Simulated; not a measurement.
# Br2F2Ba2, PBE: a self-consistent calculation at fixed positions

Program: an electronic-structure code (development build), plane waves with its own PAW datasets. The cell is a known structure type with other elements put in, then strained and with its atoms displaced. It was generated, and needn't be a real material.

## Input

Lengths are in Å, energies in eV and positions fractional. Keys for the starting density, mixing and convergence are left out.

```yaml
crystal:
  lattice:
    - [4.542371, 0.027424, 0.03074]
    - [0.027424, 4.630575, 0.057357]
    - [0.050455, 0.094145, 7.588574]
  atoms:
    - { symbol: Br, position: [0.274832, 0.261836, 0.629226] }
    - { symbol: Br, position: [0.766686, 0.737534, 0.348414] }
    - { symbol: F, position: [0.7589, 0.212207, 0.014889] }
    - { symbol: F, position: [0.275242, 0.751585, 0.018685] }
    - { symbol: Ba, position: [0.230738, 0.275901, 0.208961] }
    - { symbol: Ba, position: [0.710991, 0.785646, 0.787318] }
kpoints:
  mp_grid: { grid: [4, 4, 3], shift: [0.0, 0.5, 0.5] }
magnetization:
  spin_polarized: false
scf:
  occupations: { method: fermi_dirac }
  lower_state_search: "off"
hamiltonian:
  pseudopotentials: { kind: paw }
  xc: pbe
basis:
  ecutwfc: 420
```

## Result

- Free energy: -19094.8974 eV per cell, -3182.4829 eV per atom (its zero depends on the PAW datasets)
- Energy extrapolated to zero smearing: -19094.8974 eV per cell
- Valence electrons: 48
- k-points at the start of the run: 24
- Spin: not polarised

Electrons near each atom are the smooth valence density's integral over a sphere (radii in Å: Br 1.40, F 0.96, Ba 1.40). The spheres may overlap, only waves up to 11 Å⁻¹ are summed, and the values aren't ionic charges.

| Atom | Electrons |
|---|---|
| Br 1 | 6.13 |
| Br 2 | 6.13 |
| F 3 | 6.68 |
| F 4 | 6.68 |
| Ba 5 | 7.34 |
| Ba 6 | 7.31 |

Long-wave Fourier components of the smooth valence density, as its integral over the cell times exp(-iG·r), in electrons:

| h k l | d, Å | Re | Im |
|---|---|---|---|
| 0 0 1 | 7.586 | 9.72 | -2.02 |
| 0 1 0 | 4.629 | 1.20 | 0.10 |
| 1 0 0 | 4.542 | -1.63 | -0.03 |
| 0 1 1 | 3.996 | -0.98 | 2.31 |
| 1 0 1 | 3.920 | -3.84 | -2.21 |
| 0 1 -1 | 3.909 | 4.90 | -1.33 |
| 1 0 -1 | 3.874 | 2.67 | 2.89 |
| 0 0 2 | 3.793 | 1.90 | -3.00 |
| 1 1 0 | 3.261 | -3.17 | 1.01 |
| 1 -1 0 | 3.223 | 2.54 | 4.48 |
| 1 1 1 | 3.026 | 12.7 | -1.27 |
| 1 -1 -1 | 2.975 | -12.2 | 2.79 |
| 0 1 2 | 2.970 | -7.11 | -0.35 |
| 1 1 -1 | 2.967 | 13.0 | 0.46 |

This state isn't known to be the ground state.
